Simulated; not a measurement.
# Ga8Ni2Ho2, PBE: a self-consistent calculation at fixed positions

Program: an electronic-structure code (development build), plane waves with its own PAW datasets. The cell matches entry 1523100 of the Crystallography Open Database, at 0.982 times its volume per atom.

## Input

Lengths are in Å, energies in eV and positions fractional. Keys for the starting density, mixing and convergence are left out.

```yaml
crystal:
  lattice:
    - [4.028592, 0.0, 0.0]
    - [2.014296, -7.534352, 0.0]
    - [0.0, 0.0, -6.505585]
  atoms:
    - { symbol: Ga, position: [0.5, 0.0, 0.0] }
    - { symbol: Ga, position: [0.5, 0.0, 0.5] }
    - { symbol: Ga, position: [0.316, 0.368, 0.949] }
    - { symbol: Ga, position: [0.684, 0.632, 0.449] }
    - { symbol: Ga, position: [0.684, 0.632, 0.051] }
    - { symbol: Ga, position: [0.316, 0.368, 0.551] }
    - { symbol: Ni, position: [0.774, 0.452, 0.75] }
    - { symbol: Ni, position: [0.226, 0.548, 0.25] }
    - { symbol: Ho, position: [0.119, 0.762, 0.75] }
    - { symbol: Ho, position: [0.881, 0.238, 0.25] }
    - { symbol: Ga, position: [0.927, 0.146, 0.75] }
    - { symbol: Ga, position: [0.073, 0.854, 0.25] }
kpoints:
  mp_grid: { grid: [5, 3, 3], shift: [0.0, 0.5, 0.5] }
magnetization:
  spin_polarized: false
scf:
  occupations: { method: fermi_dirac }
  lower_state_search: "off"
hamiltonian:
  pseudopotentials: { kind: paw }
  xc: pbe
basis:
  ecutwfc: 420
```

## Result

- Free energy: -64583.8102 eV per cell, -5381.9842 eV per atom (its zero depends on the PAW datasets)
- Energy extrapolated to zero smearing: -64583.1359 eV per cell
- Valence electrons: 182
- k-points at the start of the run: 16
- Spin: not polarised

Electrons near each atom are the smooth valence density's integral over a sphere (radii in Å: Ga 1.40, Ni 1.38, Ho 1.40). The spheres may overlap, only waves up to 11 Å⁻¹ are summed, and the values aren't ionic charges.

| Atom | Electrons |
|---|---|
| Ga 1 | 11.96 |
| Ga 2 | 11.96 |
| Ga 3 | 12.27 |
| Ga 4 | 12.27 |
| Ga 5 | 12.27 |
| Ga 6 | 12.27 |
| Ni 7 | 18.01 |
| Ni 8 | 18.01 |
| Ho 9 | 19.05 |
| Ho 10 | 19.05 |
| Ga 11 | 12.11 |
| Ga 12 | 12.11 |

Long-wave Fourier components of the smooth valence density, as its integral over the cell times exp(-iG·r), in electrons:

| h k l | d, Å | Re | Im |
|---|---|---|---|
| 0 1 0 | 7.534 | -23.6 | 0.00 |
| 0 1 1 | 4.924 | 2.82 | 0.00 |
| 0 1 -1 | 4.924 | -2.82 | 0.00 |
| 1 0 0 | 3.892 | 9.00 | 0.00 |
| 1 1 0 | 3.892 | 9.00 | 0.00 |
| 0 2 0 | 3.767 | 5.42 | 0.00 |
| 1 0 1 | 3.340 | -6.07 | 0.00 |
| 1 0 -1 | 3.340 | 6.07 | 0.00 |
| 1 1 1 | 3.340 | 6.07 | 0.00 |
| 1 1 -1 | 3.340 | -6.07 | 0.00 |
| 0 2 1 | 3.260 | -14.0 | 0.00 |
| 0 2 -1 | 3.260 | 14.0 | 0.00 |
| 0 0 2 | 3.253 | -26.6 | 0.00 |
| 1 2 0 | 3.143 | -9.23 | 0.00 |

This state isn't known to be the ground state.
